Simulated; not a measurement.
# NaRuRb2F6, a composed functional: a self-consistent calculation at fixed positions

Program: an electronic-structure code (development build), plane waves with its own PAW datasets. The cell is a known structure type with other elements put in, then strained and with its atoms displaced. It was generated, and needn't be a real material.

## Input

Lengths are in Å, energies in eV and positions fractional. Keys for the starting density, mixing and convergence are left out.

```yaml
crystal:
  lattice:
    - [-0.000109, 4.183152, 4.264582]
    - [4.024386, 0.002238, 4.262236]
    - [4.161221, 4.317641, -0.134598]
  atoms:
    - { symbol: Na, position: [0.479324, 0.510897, 0.49094] }
    - { symbol: Ru, position: [0.985192, 0.026503, 0.954784] }
    - { symbol: Rb, position: [0.267682, 0.242263, 0.250116] }
    - { symbol: Rb, position: [0.739598, 0.750011, 0.724256] }
    - { symbol: F, position: [0.835074, 0.190036, 0.215828] }
    - { symbol: F, position: [0.202151, 0.791169, 0.238414] }
    - { symbol: F, position: [0.210426, 0.806019, 0.711042] }
    - { symbol: F, position: [0.773662, 0.239435, 0.773705] }
    - { symbol: F, position: [0.214282, 0.186159, 0.815187] }
    - { symbol: F, position: [0.807527, 0.72825, 0.22342] }
kpoints:
  mp_grid: { grid: [4, 4, 4], shift: [0.0, 0.0, 0.5] }
magnetization:
  spin_polarized: false
scf:
  occupations: { method: fermi_dirac, width: 0.0146 }
  lower_state_search: "off"
hamiltonian:
  pseudopotentials: { kind: paw }
  xc: { exchange: { pbe: 0.42, rpbe: 0.58 }, correlation: lda }
basis:
  ecutwfc: 420
```

## Result

- Free energy: -18974.2505 eV per cell, -1897.4251 eV per atom (its zero depends on the PAW datasets)
- Energy extrapolated to zero smearing: -18974.2382 eV per cell
- Valence electrons: 85
- k-points at the start of the run: 32
- Spin: not polarised

Electrons near each atom are the smooth valence density's integral over a sphere (radii in Å: Na 1.40, Ru 1.40, Rb 1.40, F 0.96). The spheres may overlap, only waves up to 11 Å⁻¹ are summed, and the values aren't ionic charges.

| Atom | Electrons |
|---|---|
| Na 1 | 8.39 |
| Ru 2 | 17.19 |
| Rb 3 | 7.50 |
| Rb 4 | 7.49 |
| F 5 | 6.85 |
| F 6 | 6.75 |
| F 7 | 6.82 |
| F 8 | 6.97 |
| F 9 | 6.92 |
| F 10 | 6.74 |

Long-wave Fourier components of the smooth valence density, as its integral over the cell times exp(-iG·r), in electrons:

| h k l | d, Å | Re | Im |
|---|---|---|---|
| 0 0 1 | 5.030 | 8.51 | 2.30 |
| 1 1 1 | 4.825 | 10.0 | 1.85 |
| 1 0 0 | 4.822 | 15.4 | -0.58 |
| 0 1 0 | 4.813 | 13.5 | -1.00 |
| 1 1 0 | 4.327 | 21.6 | -4.64 |
| 1 0 1 | 4.246 | 19.0 | 3.34 |
| 0 1 1 | 4.090 | 20.8 | -2.56 |
| 0 1 -1 | 3.077 | 14.0 | -11.2 |
| 1 0 -1 | 3.021 | 16.5 | 2.34 |
| 1 1 2 | 2.994 | 12.9 | 4.04 |
| 2 1 1 | 2.986 | 13.5 | 4.29 |
| 1 2 1 | 2.926 | 14.5 | -4.83 |
| 1 -1 0 | 2.900 | 15.7 | -0.77 |
| 1 1 -1 | 2.645 | -4.03 | -5.16 |

This state isn't known to be the ground state.
